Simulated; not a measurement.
# Gd3NIn, a composed functional: a self-consistent calculation at fixed positions

Program: an electronic-structure code (development build), plane waves with its own PAW datasets. The cell is a slab in vacuum. It was generated, and needn't be a real material.

## Input

Lengths are in Å, energies in eV and positions fractional. Keys for the starting density, mixing and convergence are left out.

```yaml
crystal:
  lattice:
    - [7.039508, 0.0, 0.0]
    - [-0.058499, -4.866972, 0.0]
    - [0.0, 0.0, 18.92183837]
  atoms:
    - { symbol: Gd, position: [0.855935, 0.49549, 0.44921639] }
    - { symbol: Gd, position: [0.391245, 0.454406, 0.45540169] }
    - { symbol: Gd, position: [0.13257, 0.036372, 0.55078361] }
    - { symbol: "N", position: [0.11258, 0.48803, 0.53702706] }
    - { symbol: In, position: [0.641936, 0.017041, 0.54956101] }
kpoints:
  mp_grid: { grid: [3, 4, 1], shift: [0.5, 0.5, 0.0] }
magnetization:
  spin_polarized: true
scf:
  occupations: { method: fermi_dirac }
hamiltonian:
  pseudopotentials: { kind: paw }
  xc:
    exchange: { pbe: { weight: 1.0, kappa: 0.636, mu: 0.2133 } }
    correlation: { lda: 1.0 }
efield:
  axis: 3
  dipole_correction: true
  amplitude: -0.005
basis:
  ecutwfc: 420
```

## Result

- Free energy: -34214.1226 eV per cell, -6842.8245 eV per atom (its zero depends on the PAW datasets)
- Energy extrapolated to zero smearing: -34213.9452 eV per cell
- Valence electrons: 72
- k-points at the start of the run: 6
- Spin: collinear
- Total spin moment of the cell: about 21.6 μB

Electrons near each atom are the smooth valence density's integral over a sphere (radii in Å: Gd 1.40, N 1.02, In 1.40). The spheres may overlap, only waves up to 11 Å⁻¹ are summed, and the values aren't ionic charges. The spin moments are the program's own, from other spheres that don't overlap.

| Atom | Electrons | Spin moment, μB |
|---|---|---|
| Gd 1 | 15.71 | 6.72 |
| Gd 2 | 15.73 | 6.75 |
| Gd 3 | 15.75 | 6.68 |
| N 4 | 4.73 | -0.07 |
| In 5 | 11.43 | 0.02 |

Long-wave Fourier components of the smooth valence density, as its integral over the cell times exp(-iG·r), in electrons:

| h k l | d, Å | Re | Im |
|---|---|---|---|
| 0 0 1 | 18.922 | -67.6 | 0.22 |
| 0 0 2 | 9.461 | 55.5 | -0.48 |
| 1 0 0 | 7.039 | 4.44 | -3.26 |
| 1 0 1 | 6.597 | -1.50 | 5.42 |
| 1 0 -1 | 6.597 | -6.74 | 1.07 |
| 0 0 3 | 6.307 | -38.7 | 0.69 |
| 1 0 2 | 5.647 | -1.59 | -7.32 |
| 1 0 -2 | 5.647 | 8.06 | 0.95 |
| 0 1 0 | 4.867 | -7.96 | -9.02 |
| 0 0 4 | 4.731 | 20.4 | -0.70 |
| 0 1 1 | 4.713 | 7.93 | 22.5 |
| 0 1 -1 | 4.713 | 7.53 | -5.46 |
| 1 0 3 | 4.697 | 4.30 | 8.66 |
| 1 0 -3 | 4.697 | -8.19 | -2.67 |

This state isn't known to be the ground state.
